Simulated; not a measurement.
# Na4HgP2, PBE: a self-consistent calculation at fixed positions

Program: an electronic-structure code (development build), plane waves with its own PAW datasets. The cell is strained, with displaced atoms. It was generated, and needn't be a real material.

## Input

Lengths are in Å, energies in eV and positions fractional. Keys for the starting density, mixing and convergence are left out.

```yaml
crystal:
  lattice:
    - [4.829778, -0.000204, -0.057852]
    - [-2.415065, 4.218538, 0.018436]
    - [-0.09787, -2.832803, 8.300129]
  atoms:
    - { symbol: Na, position: [0.151818, 0.385524, 0.629803] }
    - { symbol: Na, position: [0.794493, 0.594273, 0.356118] }
    - { symbol: Hg, position: [0.990033, 0.977686, 0.988337] }
    - { symbol: P, position: [0.091625, 0.181341, 0.295629] }
    - { symbol: P, position: [0.86594, 0.847352, 0.728411] }
    - { symbol: Na, position: [0.367984, 0.732598, 0.171613] }
    - { symbol: Na, position: [0.564333, 0.192636, 0.785894] }
kpoints:
  mp_grid: { grid: [5, 5, 2], shift: [0.5, 0.5, 0.5] }
magnetization:
  spin_polarized: false
scf:
  occupations: { method: fermi_dirac, width: 0.0423 }
  lower_state_search: "off"
hamiltonian:
  pseudopotentials: { kind: paw }
  xc: pbe
basis:
  ecutwfc: 420
```

## Result

- Free energy: -21272.2786 eV per cell, -3038.8969 eV per atom (its zero depends on the PAW datasets)
- Energy extrapolated to zero smearing: -21272.2786 eV per cell
- Valence electrons: 66
- k-points at the start of the run: 25
- Spin: not polarised

Electrons near each atom are the smooth valence density's integral over a sphere (radii in Å: Na 1.40, Hg 1.40, P 1.39). The spheres may overlap, only waves up to 11 Å⁻¹ are summed, and the values aren't ionic charges.

| Atom | Electrons |
|---|---|
| Na 1 | 8.34 |
| Na 2 | 8.34 |
| Hg 3 | 18.84 |
| P 4 | 4.41 |
| P 5 | 4.78 |
| Na 6 | 8.30 |
| Na 7 | 8.36 |

Long-wave Fourier components of the smooth valence density, as its integral over the cell times exp(-iG·r), in electrons:

| h k l | d, Å | Re | Im |
|---|---|---|---|
| 0 0 1 | 8.291 | 11.5 | 1.74 |
| 0 1 -1 | 4.162 | 7.77 | -0.35 |
| 0 0 2 | 4.146 | -3.67 | 0.01 |
| 1 -1 0 | 4.145 | 14.1 | 0.64 |
| 1 0 0 | 4.117 | 14.5 | 0.10 |
| 1 0 -1 | 3.999 | 7.53 | -1.05 |
| 0 1 0 | 3.989 | 8.08 | 1.53 |
| 1 -1 1 | 3.950 | 9.62 | -1.09 |
| 1 -1 -1 | 3.505 | 7.01 | -0.32 |
| 0 1 -2 | 3.499 | 9.62 | -0.27 |
| 1 0 1 | 3.438 | 4.48 | -1.07 |
| 1 0 -2 | 3.242 | 34.2 | -2.10 |
| 0 1 1 | 3.210 | 34.6 | 9.67 |
| 1 -1 2 | 3.177 | 34.6 | 6.30 |

This state isn't known to be the ground state.
